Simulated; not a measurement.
# K4Zr2, PBE: a self-consistent calculation at fixed positions

Program: an electronic-structure code (development build), plane waves with its own PAW datasets. The cell matches entry 2310733 of the Crystallography Open Database, at 0.976 times its volume per atom.

## Input

Lengths are in Å, energies in eV and positions fractional. Keys for the starting density, mixing and convergence are left out.

```yaml
crystal:
  lattice:
    - [3.273447, 5.664056, 0.0]
    - [3.273447, -5.664056, 0.0]
    - [0.0, 0.0, -6.903998]
  atoms:
    - { symbol: K, position: [0.6667, 0.3333, 0.75] }
    - { symbol: K, position: [0.3333, 0.6667, 0.25] }
    - { symbol: Zr, position: [0.3333, 0.6667, 0.75] }
    - { symbol: Zr, position: [0.6667, 0.3333, 0.25] }
    - { symbol: K, position: [0.0, 0.0, 0.0] }
    - { symbol: K, position: [0.0, 0.0, 0.5] }
kpoints:
  mp_grid: { grid: [3, 3, 3], shift: [0.5, 0.5, 0.5] }
magnetization:
  spin_polarized: false
scf:
  occupations: { method: fermi_dirac }
  lower_state_search: "off"
hamiltonian:
  pseudopotentials: { kind: paw }
  xc: pbe
basis:
  ecutwfc: 420
```

## Result

- Free energy: -14510.3844 eV per cell, -2418.3974 eV per atom (its zero depends on the PAW datasets)
- Energy extrapolated to zero smearing: -14510.1581 eV per cell
- Valence electrons: 60
- k-points at the start of the run: 8
- Spin: not polarised

Electrons near each atom are the smooth valence density's integral over a sphere (radii in Å: K 1.40, Zr 1.40). The spheres may overlap, only waves up to 11 Å⁻¹ are summed, and the values aren't ionic charges.

| Atom | Electrons |
|---|---|
| K 1 | 7.88 |
| K 2 | 7.88 |
| Zr 3 | 9.76 |
| Zr 4 | 9.76 |
| K 5 | 7.84 |
| K 6 | 7.84 |

Long-wave Fourier components of the smooth valence density, as its integral over the cell times exp(-iG·r), in electrons:

| h k l | d, Å | Re | Im |
|---|---|---|---|
| 0 1 0 | 5.668 | -2.26 | 0.00 |
| 1 0 0 | 5.668 | -2.26 | 0.00 |
| 1 -1 0 | 5.664 | -2.28 | 0.00 |
| 0 1 1 | 4.381 | -2.84 | 0.00 |
| 0 1 -1 | 4.381 | 2.84 | 0.00 |
| 1 0 1 | 4.381 | 2.84 | 0.00 |
| 1 0 -1 | 4.381 | -2.84 | 0.00 |
| 1 -1 1 | 4.379 | -2.84 | 0.00 |
| 1 -1 -1 | 4.379 | 2.84 | 0.00 |
| 0 0 2 | 3.452 | -13.1 | 0.00 |
| 1 1 0 | 3.273 | 34.3 | 0.00 |
| 1 -2 0 | 3.271 | 34.2 | 0.00 |
| 2 -1 0 | 3.271 | 34.2 | 0.00 |
| 0 1 2 | 2.948 | 20.6 | 0.00 |

This state isn't known to be the ground state.
